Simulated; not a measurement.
# Ga16N15, PBE: a self-consistent calculation at fixed positions

Program: an electronic-structure code (development build), plane waves with its own PAW datasets. The cell is a crystal's, with a point defect. It was generated, and needn't be a real material.

## Input

Lengths are in Å, energies in eV and positions fractional. Keys for the starting density, mixing and convergence are left out.

```yaml
crystal:
  lattice:
    - [6.39140522, 0.0, 0.0]
    - [-3.19570261, 5.53511929, 0.0]
    - [0.0, 0.0, 10.32211943]
  atoms:
    - { symbol: Ga, position: [0.166666667, 0.833333333, 0.0] }
    - { symbol: Ga, position: [0.166666667, 0.833333333, 0.5] }
    - { symbol: Ga, position: [0.186344523, 0.343172262, 0.003571531], spin: 0.25 }
    - { symbol: Ga, position: [0.166666667, 0.333333333, 0.5] }
    - { symbol: Ga, position: [0.656827738, 0.813655477, 0.003571531], spin: 0.25 }
    - { symbol: Ga, position: [0.666666667, 0.833333333, 0.5] }
    - { symbol: Ga, position: [0.656827738, 0.343172262, 0.003571531], spin: 0.25 }
    - { symbol: Ga, position: [0.666666667, 0.333333333, 0.5] }
    - { symbol: Ga, position: [0.333333333, 0.666666667, 0.25] }
    - { symbol: Ga, position: [0.333333333, 0.666666667, 0.75] }
    - { symbol: Ga, position: [0.333333333, 0.166666667, 0.25] }
    - { symbol: Ga, position: [0.333333333, 0.166666667, 0.75] }
    - { symbol: Ga, position: [0.833333333, 0.666666667, 0.25] }
    - { symbol: Ga, position: [0.833333333, 0.666666667, 0.75] }
    - { symbol: Ga, position: [0.833333333, 0.166666667, 0.25] }
    - { symbol: Ga, position: [0.833333333, 0.166666667, 0.738859932], spin: 0.25 }
    - { symbol: "N", position: [0.166666667, 0.833333333, 0.1895] }
    - { symbol: "N", position: [0.166666667, 0.833333333, 0.6895] }
    - { symbol: "N", position: [0.166666667, 0.333333333, 0.1895] }
    - { symbol: "N", position: [0.166666667, 0.333333333, 0.6895] }
    - { symbol: "N", position: [0.666666667, 0.833333333, 0.1895] }
    - { symbol: "N", position: [0.666666667, 0.833333333, 0.6895] }
    - { symbol: "N", position: [0.666666667, 0.333333333, 0.1895] }
    - { symbol: "N", position: [0.666666667, 0.333333333, 0.6895] }
    - { symbol: "N", position: [0.333333333, 0.666666667, 0.4395] }
    - { symbol: "N", position: [0.333333333, 0.666666667, 0.9395] }
    - { symbol: "N", position: [0.333333333, 0.166666667, 0.4395] }
    - { symbol: "N", position: [0.333333333, 0.166666667, 0.9395] }
    - { symbol: "N", position: [0.833333333, 0.666666667, 0.4395] }
    - { symbol: "N", position: [0.833333333, 0.666666667, 0.9395] }
    - { symbol: "N", position: [0.833333333, 0.166666667, 0.4395] }
kpoints:
  mp_grid: { grid: [3, 3, 2], shift: [0.0, 0.0, 0.5] }
magnetization:
  spin_polarized: true
scf:
  occupations: { method: fermi_dirac, width: 0.0746 }
hamiltonian:
  pseudopotentials: { kind: paw }
  xc: pbe
basis:
  ecutwfc: 420
```

## Result

- Free energy: -66298.4194 eV per cell, -2138.6587 eV per atom (its zero depends on the PAW datasets)
- Energy extrapolated to zero smearing: -66298.3803 eV per cell
- Valence electrons: 283
- k-points at the start of the run: 4
- Spin: collinear, with every site's spin moment under 0.01 μB

Electrons near each atom are the smooth valence density's integral over a sphere (radii in Å: Ga 1.40, N 1.02). The spheres may overlap, only waves up to 11 Å⁻¹ are summed, and the values aren't ionic charges.

| Atom | Electrons |
|---|---|
| Ga 1 | 12.96 |
| Ga 2 | 12.99 |
| Ga 3 | 12.81 |
| Ga 4 | 12.99 |
| Ga 5 | 12.81 |
| Ga 6 | 12.99 |
| Ga 7 | 12.81 |
| Ga 8 | 12.99 |
| Ga 9 | 12.98 |
| Ga 10 | 12.96 |
| Ga 11 | 12.98 |
| Ga 12 | 12.96 |
| Ga 13 | 12.98 |
| Ga 14 | 12.96 |
| Ga 15 | 12.96 |
| Ga 16 | 12.77 |
| N 17 | 5.01 |
| N 18 | 5.00 |
| N 19 | 5.02 |
| N 20 | 5.02 |
| N 21 | 5.02 |
| N 22 | 5.02 |
| N 23 | 5.02 |
| N 24 | 5.02 |
| N 25 | 5.01 |
| N 26 | 5.03 |
| N 27 | 5.01 |
| N 28 | 5.03 |
| N 29 | 5.01 |
| N 30 | 5.03 |
| N 31 | 5.01 |

Long-wave Fourier components of the smooth valence density, as its integral over the cell times exp(-iG·r), in electrons:

| h k l | d, Å | Re | Im |
|---|---|---|---|
| 0 0 1 | 10.322 | -5.35 | -2.66 |
| 0 1 0 | 5.535 | -4.64 | 5.20 |
| 1 0 0 | 5.535 | -4.64 | -5.20 |
| 1 -1 0 | 5.535 | 4.64 | -5.20 |
| 0 0 2 | 5.161 | -3.03 | -6.01 |
| 0 1 1 | 4.878 | -6.28 | 4.77 |
| 0 1 -1 | 4.878 | -3.13 | 6.03 |
| 1 0 1 | 4.878 | -3.13 | -6.03 |
| 1 0 -1 | 4.878 | -6.28 | -4.77 |
| 1 -1 1 | 4.878 | 6.28 | -4.77 |
| 1 -1 -1 | 4.878 | 3.13 | -6.03 |
| 0 1 2 | 3.775 | -7.34 | 1.81 |
| 0 1 -2 | 3.775 | 0.35 | 5.28 |
| 1 0 2 | 3.775 | 0.35 | -5.28 |

This state isn't known to be the ground state.
